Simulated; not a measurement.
# OsN2K2Cl4, PBE: a self-consistent calculation at fixed positions

Program: an electronic-structure code (development build), plane waves with its own PAW datasets. The cell is a known structure type with other elements put in, then strained and with its atoms displaced. It was generated, and needn't be a real material.

## Input

Lengths are in Å, energies in eV and positions fractional. Keys for the starting density, mixing and convergence are left out.

```yaml
crystal:
  lattice:
    - [-3.640438, 3.578913, 4.509027]
    - [3.604761, -3.584126, 4.484691]
    - [3.60999, 3.553679, -4.513191]
  atoms:
    - { symbol: Os, position: [0.968465, 0.964859, 0.96803] }
    - { symbol: "N", position: [0.216215, 0.197487, 0.995889] }
    - { symbol: "N", position: [0.802595, 0.7605, 0.014109] }
    - { symbol: K, position: [0.737632, 0.226749, 0.486734] }
    - { symbol: K, position: [0.219532, 0.740035, 0.449208] }
    - { symbol: Cl, position: [0.250097, 0.233444, 0.455396] }
    - { symbol: Cl, position: [0.234824, 0.79427, 0.010752] }
    - { symbol: Cl, position: [0.782626, 0.801333, 0.548893] }
    - { symbol: Cl, position: [0.789494, 0.214323, 0.99278] }
kpoints:
  mp_grid: { grid: [3, 3, 4], shift: [0.5, 0.0, 0.0] }
magnetization:
  spin_polarized: false
scf:
  occupations: { method: fermi_dirac }
  lower_state_search: "off"
hamiltonian:
  pseudopotentials: { kind: paw }
  xc: pbe
basis:
  ecutwfc: 420
```

## Result

- Free energy: -19547.2696 eV per cell, -2171.9188 eV per atom (its zero depends on the PAW datasets)
- Energy extrapolated to zero smearing: -19547.0959 eV per cell
- Valence electrons: 72
- k-points at the start of the run: 19
- Spin: not polarised

Electrons near each atom are the smooth valence density's integral over a sphere (radii in Å: Os 1.40, N 1.02, K 1.40, Cl 1.28). The spheres may overlap, only waves up to 11 Å⁻¹ are summed, and the values aren't ionic charges.

| Atom | Electrons |
|---|---|
| Os 1 | 15.49 |
| N 2 | 4.41 |
| N 3 | 4.56 |
| K 4 | 7.80 |
| K 5 | 7.79 |
| Cl 6 | 6.20 |
| Cl 7 | 6.34 |
| Cl 8 | 6.41 |
| Cl 9 | 6.37 |

Long-wave Fourier components of the smooth valence density, as its integral over the cell times exp(-iG·r), in electrons:

| h k l | d, Å | Re | Im |
|---|---|---|---|
| 1 0 -1 | 5.649 | 20.8 | -0.45 |
| 0 1 0 | 5.606 | 20.5 | 2.78 |
| 0 1 -1 | 5.592 | 15.2 | 0.64 |
| 1 0 0 | 5.585 | 19.2 | 2.18 |
| 1 -1 0 | 5.094 | 8.41 | -1.84 |
| 0 0 1 | 5.051 | 8.14 | -0.51 |
| 1 1 -1 | 4.497 | 11.3 | -1.64 |
| 1 -1 -1 | 3.607 | 13.4 | -5.39 |
| 1 -1 1 | 3.566 | 11.9 | 3.31 |
| 2 0 -1 | 3.379 | 14.9 | 2.87 |
| 1 1 -2 | 3.369 | 14.2 | -1.69 |
| 0 2 -1 | 3.363 | 14.4 | -0.80 |
| 1 1 0 | 3.348 | 13.7 | 7.06 |
| 2 -1 -1 | 3.046 | 9.03 | -0.26 |

This state isn't known to be the ground state.
